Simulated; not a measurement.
# N, r2SCAN: a self-consistent calculation at fixed positions

Program: an electronic-structure code (development build), plane waves with its own PAW datasets. The system is an isolated atom, molecule or cluster in a periodic box.

## Input

Lengths are in Å, energies in eV and positions fractional. Keys for the starting density, mixing and convergence are left out.

```yaml
crystal:
  lattice:
    - [8.622501, 0.0, 0.0]
    - [0.0, 11.861338, 0.0]
    - [0.0, 0.0, 8.768595]
  atoms:
    - { symbol: "N", position: [0.106645, 0.215067, 0.430397] }
kpoints:
  mp_grid: { grid: [1, 1, 1], shift: [0.0, 0.0, 0.0] }
magnetization:
  spin_polarized: false
scf:
  occupations: { method: fermi_dirac, width: 0.0984 }
  lower_state_search: "off"
hamiltonian:
  pseudopotentials: { kind: paw }
  xc: r2scan
basis:
  ecutwfc: 500
```

## Result

- Free energy: -376.1215 eV per cell, -376.1215 eV per atom (its zero depends on the PAW datasets)
- Energy extrapolated to zero smearing: -375.9168 eV per cell
- Valence electrons: 5
- k-points at the start of the run: 1
- Spin: not polarised

Electrons near each atom are the smooth valence density's integral over a sphere (radii in Å: N 1.02). The spheres may overlap, only waves up to 11 Å⁻¹ are summed, and the values aren't ionic charges.

| Atom | Electrons |
|---|---|
| N 1 | 3.99 |

Long-wave Fourier components of the smooth valence density, as its integral over the cell times exp(-iG·r), in electrons:

| h k l | d, Å | Re | Im |
|---|---|---|---|
| 0 1 0 | 11.861 | 1.05 | -4.72 |
| 0 0 1 | 8.769 | -4.26 | -1.99 |
| 1 0 0 | 8.623 | 3.68 | -2.92 |
| 0 1 1 | 7.051 | -2.78 | 3.61 |
| 0 1 -1 | 7.051 | 0.98 | 4.45 |
| 1 1 0 | 6.974 | -1.98 | -4.09 |
| 1 -1 0 | 6.974 | 3.53 | 2.86 |
| 1 0 1 | 6.148 | -4.31 | 1.02 |
| 1 0 -1 | 6.148 | -1.98 | 3.96 |
| 0 2 0 | 5.931 | -3.97 | -1.87 |
| 1 1 1 | 5.458 | 0.06 | 4.29 |
| 1 1 -1 | 5.458 | 3.33 | 2.71 |
| 1 -1 1 | 5.458 | -1.87 | -3.86 |
| 1 -1 -1 | 5.458 | -4.16 | -1.04 |

This state isn't known to be the ground state.
